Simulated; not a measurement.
# RuRhO3, r2SCAN: a self-consistent calculation at fixed positions

Program: an electronic-structure code (development build), plane waves with its own PAW datasets. The cell is a known structure type with other elements put in, at an estimated volume. It was generated, and needn't be a real material.

## Input

Lengths are in Å, energies in eV and positions fractional. Keys for the starting density, mixing and convergence are left out.

```yaml
crystal:
  lattice:
    - [3.54167487, 0.0, 0.0]
    - [0.0, 3.54167487, 0.0]
    - [0.0, 0.0, 3.54167487]
  atoms:
    - { symbol: Ru, position: [0.5, 0.5, 0.5] }
    - { symbol: Rh, position: [0.0, 0.0, 0.0] }
    - { symbol: O, position: [0.0, 0.5, 0.0] }
    - { symbol: O, position: [0.5, 0.0, 0.0] }
    - { symbol: O, position: [0.0, 0.0, 0.5] }
kpoints:
  mp_grid: { grid: [5, 5, 5], shift: [0.0, 0.0, 0.0] }
magnetization:
  spin_polarized: false
scf:
  occupations: { method: gaussian, width: 0.0795 }
  lower_state_search: "off"
hamiltonian:
  pseudopotentials: { kind: paw }
  xc: r2scan
basis:
  ecutwfc: 500
```

## Result

- Free energy: -13999.7539 eV per cell, -2799.9508 eV per atom (its zero depends on the PAW datasets)
- Energy extrapolated to zero smearing: -13999.7456 eV per cell
- Valence electrons: 51
- k-points at the start of the run: 10
- Spin: not polarised

Electrons near each atom are the smooth valence density's integral over a sphere (radii in Å: Ru 1.40, Rh 1.40, O 0.95). The spheres may overlap, only waves up to 11 Å⁻¹ are summed, and the values aren't ionic charges.

| Atom | Electrons |
|---|---|
| Ru 1 | 14.74 |
| Rh 2 | 19.38 |
| O 3 | 5.99 |
| O 4 | 5.99 |
| O 5 | 5.99 |

Long-wave Fourier components of the smooth valence density, as its integral over the cell times exp(-iG·r), in electrons:

| h k l | d, Å | Re | Im |
|---|---|---|---|
| 0 0 1 | 3.542 | 5.70 | 0.00 |
| 0 1 0 | 3.542 | 5.70 | 0.00 |
| 1 0 0 | 3.542 | 5.70 | 0.00 |
| 0 1 1 | 2.504 | 13.0 | 0.00 |
| 0 1 -1 | 2.504 | 13.0 | 0.00 |
| 1 0 1 | 2.504 | 13.0 | 0.00 |
| 1 0 -1 | 2.504 | 13.0 | 0.00 |
| 1 1 0 | 2.504 | 13.0 | 0.00 |
| 1 -1 0 | 2.504 | 13.0 | 0.00 |
| 1 1 1 | 2.045 | -8.57 | 0.00 |
| 1 1 -1 | 2.045 | -8.57 | 0.00 |
| 1 -1 1 | 2.045 | -8.57 | 0.00 |
| 1 -1 -1 | 2.045 | -8.57 | 0.00 |
| 0 0 2 | 1.771 | 17.7 | 0.00 |

This state isn't known to be the ground state.
